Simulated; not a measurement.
# I2NC5H3, PBE: a self-consistent calculation at fixed positions

Program: an electronic-structure code (development build), plane waves with its own PAW datasets. The cell is a slab in vacuum. It was generated, and needn't be a real material.

## Input

Lengths are in Å, energies in eV and positions fractional. Keys for the starting density, mixing and convergence are left out.

```yaml
crystal:
  lattice:
    - [9.188833, 0.0, 0.0]
    - [2.065728, 5.841983, 0.0]
    - [0.0, 0.0, 14.992992]
  atoms:
    - { symbol: I, position: [0.652996, 0.264188, 0.118609] }
    - { symbol: I, position: [0.356113, 0.961206, 0.116341] }
    - { symbol: "N", position: [0.994866, 0.04632, 0.107738] }
    - { symbol: C, position: [0.868616, 0.991114, 0.116631] }
    - { symbol: C, position: [0.137864, 0.837691, 0.10378] }
    - { symbol: C, position: [0.830744, 0.788875, 0.117233] }
    - { symbol: C, position: [0.146094, 0.631311, 0.106734] }
    - { symbol: H, position: [0.741178, 0.757569, 0.109005] }
    - { symbol: H, position: [0.252183, 0.49214, 0.113507] }
    - { symbol: C, position: [0.009888, 0.588043, 0.100677] }
    - { symbol: H, position: [0.002267, 0.424193, 0.129614] }
kpoints:
  mp_grid: { grid: [2, 3, 1], shift: [0.5, 0.5, 0.0] }
magnetization:
  spin_polarized: false
scf:
  occupations: { method: fermi_dirac }
  lower_state_search: "off"
hamiltonian:
  pseudopotentials: { kind: paw }
  xc: pbe
basis:
  ecutwfc: 420
```

## Result

- Free energy: -16706.3939 eV per cell, -1518.7631 eV per atom (its zero depends on the PAW datasets)
- Energy extrapolated to zero smearing: -16706.3939 eV per cell
- Valence electrons: 62
- k-points at the start of the run: 3
- Spin: not polarised

Electrons near each atom are the smooth valence density's integral over a sphere (radii in Å: I 1.40, N 1.02, C 1.06, H 0.66). The spheres may overlap, only waves up to 11 Å⁻¹ are summed, and the values aren't ionic charges.

| Atom | Electrons |
|---|---|
| I 1 | 15.14 |
| I 2 | 15.00 |
| N 3 | 5.25 |
| C 4 | 4.62 |
| C 5 | 4.39 |
| C 6 | 4.42 |
| C 7 | 5.04 |
| H 8 | 1.11 |
| H 9 | 0.88 |
| C 10 | 4.25 |
| H 11 | 0.81 |

Long-wave Fourier components of the smooth valence density, as its integral over the cell times exp(-iG·r), in electrons:

| h k l | d, Å | Re | Im |
|---|---|---|---|
| 0 0 1 | 14.993 | 45.6 | -39.7 |
| 1 0 0 | 8.663 | -0.49 | 0.66 |
| 1 0 1 | 7.501 | 1.18 | 1.12 |
| 1 0 -1 | 7.501 | -0.56 | -0.93 |
| 0 0 2 | 7.497 | 7.79 | -55.6 |
| 0 1 0 | 5.842 | 16.2 | -1.19 |
| 1 1 0 | 5.827 | 10.0 | 3.97 |
| 1 0 2 | 5.669 | 2.51 | -0.41 |
| 1 0 -2 | 5.669 | 1.00 | -1.60 |
| 0 1 1 | 5.443 | 10.5 | -11.0 |
| 0 1 -1 | 5.443 | 13.1 | 10.2 |
| 1 1 1 | 5.431 | 9.75 | -3.41 |
| 1 1 -1 | 5.431 | 5.01 | 9.56 |
| 0 0 3 | 4.998 | -27.2 | -41.8 |

This state isn't known to be the ground state.
